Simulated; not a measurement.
# Ti2N2Cl2, a composed functional: a self-consistent calculation at fixed positions

Program: an electronic-structure code (development build), plane waves with its own PAW datasets. The cell is a known structure type with other elements put in, at an estimated volume. It was generated, and needn't be a real material.

## Input

Lengths are in Å, energies in eV and positions fractional. Keys for the starting density, mixing and convergence are left out.

```yaml
crystal:
  lattice:
    - [3.63731714, 0.0, 0.0]
    - [0.0, 3.3491751, 0.0]
    - [0.0, 0.0, 8.19188805]
  atoms:
    - { symbol: Ti, position: [0.25, 0.75, 0.1108], spin: 1.0 }
    - { symbol: Ti, position: [0.75, 0.25, 0.8892], spin: 1.0 }
    - { symbol: "N", position: [0.25, 0.25, 0.945] }
    - { symbol: "N", position: [0.75, 0.75, 0.055] }
    - { symbol: Cl, position: [0.25, 0.25, 0.328] }
    - { symbol: Cl, position: [0.75, 0.75, 0.672] }
kpoints:
  mp_grid: { grid: [3, 3, 1], shift: [0, 0, 0] }
magnetization:
  spin_polarized: true
scf:
  occupations: { method: cold, width: 0.1417 }
hamiltonian:
  pseudopotentials: { kind: paw }
  xc:
    exchange: pbe
    correlation: pbe
    exx: [{ coeff: 0.373, omega: 0.437 }, { coeff: 0.114 }]
basis:
  ecutwfc: 420
```

## Result

The hybrid ran on the mesh above. Its free energy and density were then corrected to a 5×5×3 mesh, by adding the change that a PBE run showed between the two meshes.

- Free energy: -7936.1180 eV per cell, -1322.6863 eV per atom (its zero depends on the PAW datasets)
- Valence electrons: 48
- k-points at the start of the run: 4
- Spin: collinear, with every site's spin moment under 0.01 μB

Electrons near each atom are the smooth valence density's integral over a sphere (radii in Å: Ti 1.40, N 1.02, Cl 1.28). The spheres may overlap, only waves up to 11 Å⁻¹ are summed, and the values aren't ionic charges.

| Atom | Electrons |
|---|---|
| Ti 1 | 11.59 |
| Ti 2 | 11.59 |
| N 3 | 5.12 |
| N 4 | 5.12 |
| Cl 5 | 6.28 |
| Cl 6 | 6.28 |

Long-wave Fourier components of the smooth valence density, as its integral over the cell times exp(-iG·r), in electrons:

| h k l | d, Å | Re | Im |
|---|---|---|---|
| 0 0 1 | 8.192 | 19.8 | 0.00 |
| 0 0 2 | 4.096 | 4.20 | 0.00 |
| 1 0 1 | 3.324 | -14.2 | 0.00 |
| 1 0 -1 | 3.324 | 14.2 | 0.00 |
| 0 1 1 | 3.100 | 5.19 | 0.00 |
| 0 1 -1 | 3.100 | -5.19 | 0.00 |
| 0 0 3 | 2.731 | 2.86 | 0.00 |
| 1 0 2 | 2.720 | -3.88 | 0.00 |
| 1 0 -2 | 2.720 | 3.88 | 0.00 |
| 0 1 2 | 2.593 | 20.9 | 0.00 |
| 0 1 -2 | 2.593 | -20.9 | 0.00 |
| 1 1 0 | 2.464 | 1.19 | 0.00 |
| 1 -1 0 | 2.464 | -1.19 | 0.00 |
| 1 1 1 | 2.359 | 5.70 | 0.00 |

This state isn't known to be the ground state.
